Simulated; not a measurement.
# Ce3, r2SCAN: a self-consistent calculation at fixed positions

Program: an electronic-structure code (development build), plane waves with its own PAW datasets. The cell is a known structure type with other elements put in, at an estimated volume. It was generated, and needn't be a real material.

## Input

Lengths are in Å, energies in eV and positions fractional. Keys for the starting density, mixing and convergence are left out.

```yaml
crystal:
  lattice:
    - [0.747412, -3.637869, 0.0]
    - [8.479597, 3.637869, 0.0]
    - [0.0, -1.895711, 3.193585]
  atoms:
    - { symbol: Ce, position: [0.0, 0.0, 0.0] }
    - { symbol: Ce, position: [0.22222, 0.66666, 0.22222] }
    - { symbol: Ce, position: [0.77778, 0.33334, 0.77778] }
kpoints:
  mp_grid: { grid: [6, 2, 6], shift: [0.0, 0.5, 0.0] }
magnetization:
  spin_polarized: false
scf:
  occupations: { method: gaussian, width: 0.0983 }
  lower_state_search: standard
hamiltonian:
  pseudopotentials: { kind: paw }
  xc: r2scan
basis:
  ecutwfc: 500
```

## Result

- Free energy: -19768.1012 eV per cell, -6589.3671 eV per atom (its zero depends on the PAW datasets)
- Energy extrapolated to zero smearing: -19768.0667 eV per cell
- Valence electrons: 36
- k-points at the start of the run: 21
- Spin: not polarised

Electrons near each atom are the smooth valence density's integral over a sphere (radii in Å: Ce 1.40). The spheres may overlap, only waves up to 11 Å⁻¹ are summed, and the values aren't ionic charges.

| Atom | Electrons |
|---|---|
| Ce 1 | 9.31 |
| Ce 2 | 9.31 |
| Ce 3 | 9.31 |

Long-wave Fourier components of the smooth valence density, as its integral over the cell times exp(-iG·r), in electrons:

| h k l | d, Å | Re | Im |
|---|---|---|---|
| 0 0 1 | 3.194 | 6.70 | 0.00 |
| 1 0 0 | 3.194 | 6.70 | 0.00 |
| 1 -1 1 | 3.194 | 6.70 | 0.00 |
| 0 1 -1 | 3.128 | -4.22 | 0.00 |
| 1 0 1 | 3.128 | -4.23 | 0.00 |
| 1 -1 0 | 3.128 | -4.22 | 0.00 |
| 0 3 0 | 2.991 | 13.3 | 0.00 |
| 0 1 1 | 2.902 | 10.7 | 0.00 |
| 1 1 0 | 2.902 | 10.7 | 0.00 |
| 1 -2 1 | 2.902 | 10.7 | 0.00 |
| 0 2 -1 | 2.761 | 9.70 | 0.00 |
| 1 -2 0 | 2.761 | 9.70 | 0.00 |
| 1 1 1 | 2.761 | 9.70 | 0.00 |
| 0 2 1 | 2.467 | -2.67 | 0.00 |

This state isn't known to be the ground state.
